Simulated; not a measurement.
# LaTe, PBE: a self-consistent calculation at fixed positions

Program: an electronic-structure code (development build), plane waves with its own PAW datasets. The cell is a crystal's, with a point defect. It was generated, and needn't be a real material.

## Input

Lengths are in Å, energies in eV and positions fractional. Keys for the starting density, mixing and convergence are left out.

```yaml
crystal:
  lattice:
    - [-0.010583, 3.397728, 3.368967]
    - [3.337352, -0.023719, 3.382104]
    - [3.325624, 3.399136, -0.011991]
  atoms:
    - { symbol: La, position: [0.993734, 0.990875, 0.986091] }
    - { symbol: Te, position: [0.477224, 0.507548, 0.543257] }
kpoints:
  mp_grid: { grid: [5, 5, 5], shift: [0.5, 0.5, 0.5] }
magnetization:
  spin_polarized: false
scf:
  occupations: { method: fermi_dirac, width: 0.0381 }
  lower_state_search: "off"
hamiltonian:
  pseudopotentials: { kind: paw }
  xc: pbe
basis:
  ecutwfc: 420
```

## Result

- Free energy: -13232.9470 eV per cell, -6616.4735 eV per atom (its zero depends on the PAW datasets)
- Energy extrapolated to zero smearing: -13232.9429 eV per cell
- Valence electrons: 27
- k-points at the start of the run: 63
- Spin: not polarised

Electrons near each atom are the smooth valence density's integral over a sphere (radii in Å: La 1.40, Te 1.40). The spheres may overlap, only waves up to 11 Å⁻¹ are summed, and the values aren't ionic charges.

| Atom | Electrons |
|---|---|
| La 1 | 8.15 |
| Te 2 | 14.18 |

Long-wave Fourier components of the smooth valence density, as its integral over the cell times exp(-iG·r), in electrons:

| h k l | d, Å | Re | Im |
|---|---|---|---|
| 0 1 0 | 3.917 | -5.75 | 0.88 |
| 0 0 1 | 3.898 | -5.34 | 3.60 |
| 1 0 0 | 3.897 | -5.64 | -1.41 |
| 1 1 1 | 3.880 | -5.65 | 3.07 |
| 1 0 1 | 3.410 | 15.1 | -0.72 |
| 1 1 0 | 3.381 | 15.1 | 1.45 |
| 0 1 1 | 3.337 | 14.3 | -2.53 |
| 0 1 -1 | 2.410 | 9.91 | 1.60 |
| 1 -1 0 | 2.393 | 9.82 | 1.37 |
| 2 1 1 | 2.392 | 9.93 | 0.31 |
| 1 1 2 | 2.377 | 9.06 | -2.55 |
| 1 2 1 | 2.375 | 9.61 | -1.05 |
| 1 0 -1 | 2.375 | 9.22 | 2.87 |
| 1 -1 1 | 2.059 | -4.50 | 0.57 |

This state isn't known to be the ground state.
